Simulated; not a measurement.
# I2Sb2Se4Ir2, a composed functional: a self-consistent calculation at fixed positions

Program: an electronic-structure code (development build), plane waves with its own PAW datasets. The cell is a known structure type with other elements put in, at an estimated volume. It was generated, and needn't be a real material.

## Input

Lengths are in Å, energies in eV and positions fractional. Keys for the starting density, mixing and convergence are left out.

```yaml
crystal:
  lattice:
    - [0.0, 3.994954, 0.0]
    - [6.591937, -1.997477, 0.0]
    - [0.221698, 0.0, -10.000026]
  atoms:
    - { symbol: I, position: [0.36336, 0.72672, 0.9229] }
    - { symbol: I, position: [0.63664, 0.27328, 0.0771] }
    - { symbol: Sb, position: [0.29385, 0.5877, 0.31524] }
    - { symbol: Sb, position: [0.70615, 0.4123, 0.68476] }
    - { symbol: Se, position: [0.07442, 0.14884, 0.74199] }
    - { symbol: Se, position: [0.92558, 0.85116, 0.25801] }
    - { symbol: Se, position: [0.3611, 0.7222, 0.55477] }
    - { symbol: Se, position: [0.6389, 0.2778, 0.44523] }
    - { symbol: Ir, position: [0.0, 0.0, 0.5] }
    - { symbol: Ir, position: [0.0, 0.0, 0.0] }
kpoints:
  mp_grid: { grid: [4, 2, 1], shift: [0, 0, 0] }
magnetization:
  spin_polarized: false
scf:
  occupations: { method: fermi_dirac, width: 0.1457 }
hamiltonian:
  pseudopotentials: { kind: paw }
  xc:
    exchange: pbe
    correlation: pbe
    exx: { coeff: 0.485, omega: 0.305 }
basis:
  ecutwfc: 420
```

## Result

The hybrid ran on the mesh above. Its free energy and density were then corrected to a 5×3×2 mesh, by adding the change that a PBE run showed between the two meshes.

- Free energy: -73794.6398 eV per cell, -7379.4640 eV per atom (its zero depends on the PAW datasets)
- Valence electrons: 162
- k-points at the start of the run: 6
- Spin: not polarised

Electrons near each atom are the smooth valence density's integral over a sphere (radii in Å: I 1.40, Sb 1.40, Se 1.40, Ir 1.40). The spheres may overlap, only waves up to 11 Å⁻¹ are summed, and the values aren't ionic charges.

| Atom | Electrons |
|---|---|
| I 1 | 15.08 |
| I 2 | 15.08 |
| Sb 3 | 12.97 |
| Sb 4 | 12.97 |
| Se 5 | 14.99 |
| Se 6 | 14.99 |
| Se 7 | 14.99 |
| Se 8 | 14.99 |
| Ir 9 | 15.71 |
| Ir 10 | 15.72 |

Long-wave Fourier components of the smooth valence density, as its integral over the cell times exp(-iG·r), in electrons:

| h k l | d, Å | Re | Im |
|---|---|---|---|
| 0 0 1 | 10.000 | -13.2 | 0.00 |
| 0 1 0 | 6.590 | 15.8 | 0.00 |
| 0 1 1 | 5.560 | 20.4 | 0.00 |
| 0 1 -1 | 5.448 | -3.43 | 0.00 |
| 0 0 2 | 5.000 | 21.0 | 0.00 |
| 0 1 2 | 4.027 | 2.41 | 0.00 |
| 0 1 -2 | 3.942 | 31.1 | 0.00 |
| 1 0 0 | 3.823 | 8.98 | 0.00 |
| 1 -1 0 | 3.823 | 8.98 | 0.00 |
| 1 0 1 | 3.579 | 9.70 | 0.00 |
| 1 -1 -1 | 3.579 | 9.70 | 0.00 |
| 1 0 -1 | 3.563 | -5.27 | 0.00 |
| 1 -1 1 | 3.563 | -5.26 | 0.00 |
| 0 0 3 | 3.333 | 12.2 | 0.00 |

This state isn't known to be the ground state.
